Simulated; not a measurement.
# As2I2Ag2, r2SCAN: a self-consistent calculation at fixed positions

Program: an electronic-structure code (development build), plane waves with its own PAW datasets. The cell is a known structure type with other elements put in, then strained and with its atoms displaced. It was generated, and needn't be a real material.

## Input

Lengths are in Å, energies in eV and positions fractional. Keys for the starting density, mixing and convergence are left out.

```yaml
crystal:
  lattice:
    - [5.028884, 0.002308, -0.00059]
    - [-2.512444, 4.357339, 0.003125]
    - [-0.000921, 0.005099, 7.830803]
  atoms:
    - { symbol: As, position: [0.35126, 0.685146, 0.269242] }
    - { symbol: As, position: [0.685491, 0.355949, 0.775317] }
    - { symbol: I, position: [0.022139, 0.021163, 0.000965] }
    - { symbol: I, position: [0.995622, 0.996269, 0.486604] }
    - { symbol: Ag, position: [0.340726, 0.672192, 0.677405] }
    - { symbol: Ag, position: [0.65761, 0.33967, 0.179861] }
kpoints:
  mp_grid: { grid: [4, 4, 3], shift: [0.0, 0.0, 0.5] }
magnetization:
  spin_polarized: false
scf:
  occupations: { method: cold, width: 0.0157 }
  lower_state_search: "off"
hamiltonian:
  pseudopotentials: { kind: paw }
  xc: r2scan
basis:
  ecutwfc: 500
```

## Result

- Free energy: -39989.1564 eV per cell, -6664.8594 eV per atom (its zero depends on the PAW datasets)
- Energy extrapolated to zero smearing: -39989.1563 eV per cell
- Valence electrons: 102
- k-points at the start of the run: 26
- Spin: not polarised

Electrons near each atom are the smooth valence density's integral over a sphere (radii in Å: As 1.40, I 1.40, Ag 1.40). The spheres may overlap, only waves up to 11 Å⁻¹ are summed, and the values aren't ionic charges.

| Atom | Electrons |
|---|---|
| As 1 | 13.60 |
| As 2 | 13.58 |
| I 3 | 14.95 |
| I 4 | 14.96 |
| Ag 5 | 17.83 |
| Ag 6 | 17.84 |

Long-wave Fourier components of the smooth valence density, as its integral over the cell times exp(-iG·r), in electrons:

| h k l | d, Å | Re | Im |
|---|---|---|---|
| 0 0 1 | 7.831 | 0.33 | -1.58 |
| 0 1 0 | 4.359 | -1.97 | 0.74 |
| 1 0 0 | 4.358 | -2.98 | -0.15 |
| 1 -1 0 | 4.354 | 0.07 | -0.78 |
| 0 0 2 | 3.915 | -16.4 | -14.8 |
| 0 1 1 | 3.810 | -4.34 | -18.1 |
| 1 0 1 | 3.808 | 2.66 | 12.7 |
| 1 0 -1 | 3.807 | -2.50 | 9.96 |
| 1 -1 -1 | 3.807 | 4.14 | -12.4 |
| 0 1 -1 | 3.806 | 2.47 | -12.8 |
| 1 -1 1 | 3.804 | -3.27 | -15.8 |
| 0 1 2 | 2.915 | 37.4 | 5.87 |
| 1 0 2 | 2.913 | 35.8 | 7.28 |
| 1 -1 -2 | 2.913 | 35.1 | -7.13 |

This state isn't known to be the ground state.
